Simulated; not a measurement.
# Mo2Zn2O8, PBE: a self-consistent calculation at fixed positions

Program: an electronic-structure code (development build), plane waves with its own PAW datasets. The cell is a slab in vacuum. It was generated, and needn't be a real material.

## Input

Lengths are in Å, energies in eV and positions fractional. Keys for the starting density, mixing and convergence are left out.

```yaml
crystal:
  lattice:
    - [4.621928, 0.0, 0.0]
    - [-0.324216, 5.820711, 0.0]
    - [0.0, 0.0, 11.962524]
  atoms:
    - { symbol: Mo, position: [0.921273, 0.849968, 0.377998] }
    - { symbol: Mo, position: [0.961453, 0.193391, 0.185175] }
    - { symbol: Zn, position: [0.494556, 0.680587, 0.173343] }
    - { symbol: Zn, position: [0.50665, 0.347115, 0.377533] }
    - { symbol: O, position: [0.262014, 0.621344, 0.033019] }
    - { symbol: O, position: [0.703926, 0.644453, 0.305205] }
    - { symbol: O, position: [0.736779, 0.390701, 0.107867] }
    - { symbol: O, position: [0.206189, 0.404079, 0.235668] }
    - { symbol: O, position: [0.789589, 0.884774, 0.11158] }
    - { symbol: O, position: [0.209799, 0.90962, 0.262635] }
    - { symbol: O, position: [0.199006, 0.115127, 0.032543] }
    - { symbol: O, position: [0.712566, 0.126683, 0.293704] }
kpoints:
  mp_grid: { grid: [4, 3, 1], shift: [0.0, 0.5, 0.0] }
magnetization:
  spin_polarized: false
scf:
  occupations: { method: fermi_dirac }
  lower_state_search: "off"
hamiltonian:
  pseudopotentials: { kind: paw }
  xc: pbe
basis:
  ecutwfc: 420
```

## Result

- Free energy: -21073.0590 eV per cell, -1756.0883 eV per atom (its zero depends on the PAW datasets)
- Energy extrapolated to zero smearing: -21072.8178 eV per cell
- Valence electrons: 100
- k-points at the start of the run: 7
- Spin: not polarised

Electrons near each atom are the smooth valence density's integral over a sphere (radii in Å: Mo 1.40, Zn 1.40, O 0.95). The spheres may overlap, only waves up to 11 Å⁻¹ are summed, and the values aren't ionic charges.

| Atom | Electrons |
|---|---|
| Mo 1 | 13.06 |
| Mo 2 | 13.96 |
| Zn 3 | 11.86 |
| Zn 4 | 11.24 |
| O 5 | 5.20 |
| O 6 | 5.79 |
| O 7 | 5.55 |
| O 8 | 5.78 |
| O 9 | 5.47 |
| O 10 | 5.59 |
| O 11 | 5.23 |
| O 12 | 5.83 |

Long-wave Fourier components of the smooth valence density, as the integral over the cell of the density times exp(-iG·r), in electrons:

| h k l | d, Å | Re | Im |
|---|---|---|---|
| 0 0 1 | 11.963 | 10.2 | -72.6 |
| 0 0 2 | 5.981 | -21.0 | -3.85 |
| 0 1 0 | 5.821 | 0.71 | 0.01 |
| 0 1 1 | 5.234 | -2.00 | -1.34 |
| 0 1 -1 | 5.234 | -0.98 | 0.01 |
| 1 0 0 | 4.615 | 1.36 | 7.66 |
| 1 0 1 | 4.306 | 12.3 | -8.40 |
| 1 0 -1 | 4.306 | -6.74 | -7.32 |
| 0 1 2 | 4.171 | -1.77 | 3.94 |
| 0 1 -2 | 4.171 | -0.01 | -1.08 |
| 0 0 3 | 3.987 | 5.94 | -8.38 |
| 1 -1 0 | 3.718 | 20.5 | 6.42 |
| 1 0 2 | 3.654 | -3.38 | -9.06 |
| 1 0 -2 | 3.654 | 3.08 | -3.35 |

This state isn't known to be the ground state.
